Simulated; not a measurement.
# Zn2Hf, PBEsol: a self-consistent calculation at fixed positions

Program: an electronic-structure code (development build), plane waves with its own PAW datasets. The cell is a known structure type with other elements put in, then strained and with its atoms displaced. It was generated, and needn't be a real material.

## Input

Lengths are in Å, energies in eV and positions fractional. Keys for the starting density, mixing and convergence are left out.

```yaml
crystal:
  lattice:
    - [4.256153, -0.025876, 0.02959]
    - [-2.150486, 3.750185, -0.010909]
    - [0.024465, 0.00371, 3.555047]
  atoms:
    - { symbol: Zn, position: [0.3204, 0.639585, 0.488371] }
    - { symbol: Zn, position: [0.692016, 0.322516, 0.539475] }
    - { symbol: Hf, position: [0.067692, 0.029209, 0.100785] }
kpoints:
  mp_grid: { grid: [5, 5, 5], shift: [0.5, 0.5, 0.0] }
magnetization:
  spin_polarized: false
scf:
  occupations: { method: fermi_dirac }
  lower_state_search: "off"
hamiltonian:
  pseudopotentials: { kind: paw }
  xc: pbesol
basis:
  ecutwfc: 420
```

## Result

- Free energy: -22159.8146 eV per cell, -7386.6049 eV per atom (its zero depends on the PAW datasets)
- Energy extrapolated to zero smearing: -22159.7867 eV per cell
- Valence electrons: 50
- k-points at the start of the run: 63
- Spin: not polarised

Electrons near each atom are the smooth valence density's integral over a sphere (radii in Å: Zn 1.40, Hf 1.40). The spheres may overlap, only waves up to 11 Å⁻¹ are summed, and the values aren't ionic charges.

| Atom | Electrons |
|---|---|
| Zn 1 | 11.55 |
| Zn 2 | 11.50 |
| Hf 3 | 23.76 |

Long-wave Fourier components of the smooth valence density, as its integral over the cell times exp(-iG·r), in electrons:

| h k l | d, Å | Re | Im |
|---|---|---|---|
| 0 1 0 | 3.737 | 9.13 | -4.82 |
| 1 -1 0 | 3.718 | 8.63 | -3.04 |
| 1 0 0 | 3.679 | 10.4 | -7.78 |
| 0 0 1 | 3.555 | -2.75 | -9.77 |
| 1 -1 1 | 2.583 | 20.1 | -14.4 |
| 0 1 1 | 2.579 | 20.8 | -10.9 |
| 1 0 1 | 2.573 | 11.2 | -13.9 |
| 0 1 -1 | 2.573 | 19.9 | 7.98 |
| 1 -1 -1 | 2.555 | 20.5 | 5.41 |
| 1 0 -1 | 2.540 | 23.0 | 3.56 |
| 1 -2 0 | 2.161 | 26.1 | -4.45 |
| 1 1 0 | 2.139 | 23.8 | -6.45 |
| 2 -1 0 | 2.128 | 23.0 | -10.6 |
| 0 2 0 | 1.869 | 5.78 | -5.15 |

This state isn't known to be the ground state.
